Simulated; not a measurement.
# Au2Mn2F8, r2SCAN: a self-consistent calculation at fixed positions

Program: an electronic-structure code (development build), plane waves with its own PAW datasets. The cell is a known structure type with other elements put in, at an estimated volume. It was generated, and needn't be a real material.

## Input

Lengths are in Å, energies in eV and positions fractional. Keys for the starting density, mixing and convergence are left out.

```yaml
crystal:
  lattice:
    - [3.49645997, 3.49645997, 0.0]
    - [3.49645997, -3.49645997, 0.0]
    - [0.0, 0.0, 6.15232434]
  atoms:
    - { symbol: Au, position: [0.0, 0.5, 0.5] }
    - { symbol: Au, position: [0.5, 0.0, 0.5] }
    - { symbol: Mn, position: [0.0, 0.0, 0.0] }
    - { symbol: Mn, position: [0.5, 0.5, 0.0] }
    - { symbol: F, position: [0.25, 0.25, 0.0] }
    - { symbol: F, position: [0.75, 0.75, 0.0] }
    - { symbol: F, position: [0.25, 0.75, 0.0] }
    - { symbol: F, position: [0.75, 0.25, 0.0] }
    - { symbol: F, position: [0.0, 0.0, 0.2728] }
    - { symbol: F, position: [0.5, 0.5, 0.2728] }
    - { symbol: F, position: [0.0, 0.0, 0.7272] }
    - { symbol: F, position: [0.5, 0.5, 0.7272] }
kpoints:
  mp_grid: { grid: [4, 4, 3], shift: [0.5, 0.5, 0.0] }
magnetization:
  spin_polarized: true
scf:
  occupations: { method: fermi_dirac, width: 0.0735 }
hamiltonian:
  pseudopotentials: { kind: paw }
  xc: r2scan
basis:
  ecutwfc: 500
```

## Result

- Free energy: -40609.7568 eV per cell, -3384.1464 eV per atom (its zero depends on the PAW datasets)
- Energy extrapolated to zero smearing: -40609.7352 eV per cell
- Valence electrons: 124
- k-points at the start of the run: 6
- Spin: collinear
- Total spin moment of the cell: about 6.8 μB

Electrons near each atom are the smooth valence density's integral over a sphere (radii in Å: Au 1.40, Mn 1.40, F 0.96). The spheres may overlap, only waves up to 11 Å⁻¹ are summed, and the values aren't ionic charges. The spin moments are the program's own, from other spheres that don't overlap.

| Atom | Electrons | Spin moment, μB |
|---|---|---|
| Au 1 | 17.50 | -0.02 |
| Au 2 | 17.50 | -0.02 |
| Mn 3 | 18.20 | 2.65 |
| Mn 4 | 18.20 | 2.65 |
| F 5 | 6.92 | 0.07 |
| F 6 | 6.92 | 0.07 |
| F 7 | 6.92 | 0.07 |
| F 8 | 6.92 | 0.07 |
| F 9 | 6.80 | 0.05 |
| F 10 | 6.80 | 0.05 |
| F 11 | 6.80 | 0.05 |
| F 12 | 6.80 | 0.05 |

Long-wave Fourier components of the smooth valence density, as its integral over the cell times exp(-iG·r), in electrons:

| h k l | d, Å | Re | Im |
|---|---|---|---|
| 0 0 1 | 6.152 | 15.7 | 0.00 |
| 1 1 0 | 3.497 | 19.0 | 0.00 |
| 1 -1 0 | 3.497 | 19.0 | 0.00 |
| 0 0 2 | 3.076 | 45.4 | 0.00 |
| 1 1 1 | 3.040 | 41.2 | 0.00 |
| 1 1 -1 | 3.040 | 41.2 | 0.00 |
| 1 -1 1 | 3.040 | 41.2 | 0.00 |
| 1 -1 -1 | 3.040 | 41.2 | 0.00 |
| 0 2 0 | 2.472 | 37.3 | 0.00 |
| 2 0 0 | 2.472 | 37.3 | 0.00 |
| 1 1 2 | 2.310 | -18.5 | 0.00 |
| 1 1 -2 | 2.310 | -18.5 | 0.00 |
| 1 -1 2 | 2.310 | -18.5 | 0.00 |
| 1 -1 -2 | 2.310 | -18.5 | 0.00 |

This state isn't known to be the ground state.
